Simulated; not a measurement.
# CeP2O6H2, PBE +U: a self-consistent calculation at fixed positions

Program: an electronic-structure code (development build), plane waves with its own PAW datasets. The cell is strained, with displaced atoms. It was generated, and needn't be a real material.

## Input

Lengths are in Å, energies in eV and positions fractional. Keys for the starting density, mixing and convergence are left out.

```yaml
crystal:
  lattice:
    - [2.872602, 4.944567, 0.009767]
    - [-2.837762, 4.924452, 0.006802]
    - [0.002926, 0.009438, 5.639885]
  atoms:
    - { symbol: Ce, position: [0.987965, 0.033072, 0.490441], spin: 1.0 }
    - { symbol: P, position: [0.665041, 0.661343, 0.208613] }
    - { symbol: P, position: [0.342802, 0.322855, 0.805535] }
    - { symbol: O, position: [0.819002, 0.809142, 0.286113] }
    - { symbol: O, position: [0.381853, 0.812575, 0.264671] }
    - { symbol: O, position: [0.815017, 0.357952, 0.265078] }
    - { symbol: O, position: [0.632602, 0.182717, 0.73749] }
    - { symbol: O, position: [0.183939, 0.191882, 0.714127] }
    - { symbol: O, position: [0.198313, 0.609712, 0.712975] }
    - { symbol: H, position: [0.678623, 0.638927, 0.954619] }
    - { symbol: H, position: [0.350907, 0.339304, 0.074733] }
kpoints:
  mp_grid: { grid: [4, 4, 3], shift: [0.5, 0.0, 0.5] }
magnetization:
  spin_polarized: true
scf:
  occupations: { method: fermi_dirac }
hamiltonian:
  pseudopotentials: { kind: paw }
  xc: pbe
  hubbard:
    sites: [{ species: Ce, l: f, u_eff: 7.44 }]
    projectors: all-electron-ortho-atomic
total_charge: 1
basis:
  ecutwfc: 420
```

## Result

- Free energy: -11530.6262 eV per cell, -1048.2387 eV per atom (its zero depends on the PAW datasets)
- Energy extrapolated to zero smearing: -11530.5499 eV per cell
- Valence electrons: 59
- k-points at the start of the run: 24
- Spin: collinear
- Total spin moment of the cell: about -0.8 μB

Electrons near each atom are the smooth valence density's integral over a sphere (radii in Å: Ce 1.40, P 1.39, O 0.95, H 0.66). The spheres may overlap, only waves up to 11 Å⁻¹ are summed, and the values aren't ionic charges. The spin moments are the program's own, from other spheres that don't overlap.

| Atom | Electrons | Spin moment, μB |
|---|---|---|
| Ce 1 | 9.24 | 0.01 |
| P 2 | 9.05 | 0.00 |
| P 3 | 8.95 | 0.00 |
| O 4 | 5.81 | -0.09 |
| O 5 | 5.95 | -0.04 |
| O 6 | 5.94 | -0.03 |
| O 7 | 5.90 | -0.09 |
| O 8 | 5.88 | -0.10 |
| O 9 | 5.80 | -0.23 |
| H 10 | 0.73 | -0.01 |
| H 11 | 0.67 | -0.01 |

Eigenvalues of the Hubbard occupation matrices (spin up; spin down):

- Ce 1 4f: 0.00 0.02 0.02 0.03 0.05 0.06 0.08; 0.00 0.02 0.02 0.03 0.05 0.06 0.07

Long-wave Fourier components of the smooth valence density, as its integral over the cell times exp(-iG·r), in electrons:

| h k l | d, Å | Re | Im |
|---|---|---|---|
| 0 0 1 | 5.640 | -9.92 | -0.91 |
| 1 0 0 | 4.958 | 4.30 | 0.91 |
| 1 1 0 | 4.934 | 4.90 | -0.82 |
| 0 1 0 | 4.928 | 4.24 | -2.50 |
| 1 0 1 | 3.728 | 5.96 | -0.27 |
| 1 1 1 | 3.720 | -21.0 | -0.50 |
| 1 0 -1 | 3.719 | -22.4 | 0.72 |
| 0 1 1 | 3.712 | 7.27 | 0.00 |
| 0 1 -1 | 3.709 | -21.7 | 1.21 |
| 1 1 -1 | 3.708 | 8.14 | 1.03 |
| 2 1 0 | 2.859 | 0.53 | 0.59 |
| 1 -1 0 | 2.855 | 0.53 | 2.35 |
| 1 2 0 | 2.842 | 0.42 | -2.43 |
| 0 0 2 | 2.820 | -21.3 | -0.48 |

This state isn't known to be the ground state. An open f shell has many self-consistent states, and a run often ends in a higher one.
